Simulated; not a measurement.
# ErB5, RPBE +U: a self-consistent calculation at fixed positions

Program: an electronic-structure code (development build), plane waves with its own PAW datasets. The cell is a crystal's, with a point defect. It was generated, and needn't be a real material.

## Input

Lengths are in Å, energies in eV and positions fractional. Keys for the starting density, mixing and convergence are left out.

```yaml
crystal:
  lattice:
    - [4.089103, 0.028773, -0.054956]
    - [0.028773, 4.054514, 0.005807]
    - [-0.054956, 0.005807, 4.15974]
  atoms:
    - { symbol: Er, position: [0.032034, 0.022439, 0.990304], spin: 3.0 }
    - { symbol: B, position: [0.539774, 0.496514, 0.209504] }
    - { symbol: B, position: [0.5535, 0.449438, 0.753949] }
    - { symbol: B, position: [0.24372, 0.52924, 0.508018] }
    - { symbol: B, position: [0.486705, 0.217169, 0.508349] }
    - { symbol: B, position: [0.479953, 0.870764, 0.485404] }
kpoints:
  mp_grid: { grid: [5, 5, 4], shift: [0.0, 0.5, 0.0] }
magnetization:
  spin_polarized: true
scf:
  occupations: { method: fermi_dirac, width: 0.1408 }
hamiltonian:
  pseudopotentials: { kind: paw }
  xc: rpbe
  hubbard:
    projectors: all-electron-ortho-atomic
    sites: [{ species: Er, l: f, u_eff: 3.68 }]
basis:
  ecutwfc: 420
```

## Result

- Free energy: -12881.0729 eV per cell, -2146.8455 eV per atom (its zero depends on the PAW datasets)
- Energy extrapolated to zero smearing: -12880.9843 eV per cell
- Valence electrons: 37
- k-points at the start of the run: 51
- Spin: collinear
- Total spin moment of the cell: about 2.6 μB

Electrons near each atom are the smooth valence density's integral over a sphere (radii in Å: Er 1.40, B 1.15). The spheres may overlap, only waves up to 11 Å⁻¹ are summed, and the values aren't ionic charges. The spin moments are the program's own, from other spheres that don't overlap.

| Atom | Electrons | Spin moment, μB |
|---|---|---|
| Er 1 | 19.78 | 2.60 |
| B 2 | 3.04 | 0.00 |
| B 3 | 3.47 | 0.00 |
| B 4 | 3.45 | 0.00 |
| B 5 | 4.31 | 0.00 |
| B 6 | 3.45 | 0.00 |

Eigenvalues of the Hubbard occupation matrices (spin up; spin down):

- Er 1 4f: 1.00 1.00 1.00 1.00 1.00 1.00 1.00; 0.00 0.01 0.41 1.00 1.00 1.00 1.00

Long-wave Fourier components of the smooth valence density, as its integral over the cell times exp(-iG·r), in electrons:

| h k l | d, Å | Re | Im |
|---|---|---|---|
| 0 0 1 | 4.159 | 11.5 | 1.16 |
| 1 0 0 | 4.088 | 8.90 | -4.67 |
| 0 1 0 | 4.054 | 12.8 | -3.27 |
| 1 0 -1 | 2.955 | 16.3 | -1.91 |
| 0 1 1 | 2.908 | 14.3 | -1.12 |
| 1 1 0 | 2.899 | 14.9 | -3.38 |
| 0 1 -1 | 2.898 | 12.9 | -2.50 |
| 1 0 1 | 2.877 | 16.2 | -0.24 |
| 1 -1 0 | 2.858 | 14.6 | -1.36 |
| 1 1 -1 | 2.397 | 12.6 | -6.20 |
| 1 -1 -1 | 2.379 | 12.9 | -1.80 |
| 1 1 1 | 2.360 | 12.2 | -4.32 |
| 1 -1 1 | 2.333 | 13.6 | -0.45 |
| 0 0 2 | 2.079 | 11.4 | 0.96 |

This state isn't known to be the ground state. An open f shell has many self-consistent states, and a run often ends in a higher one.
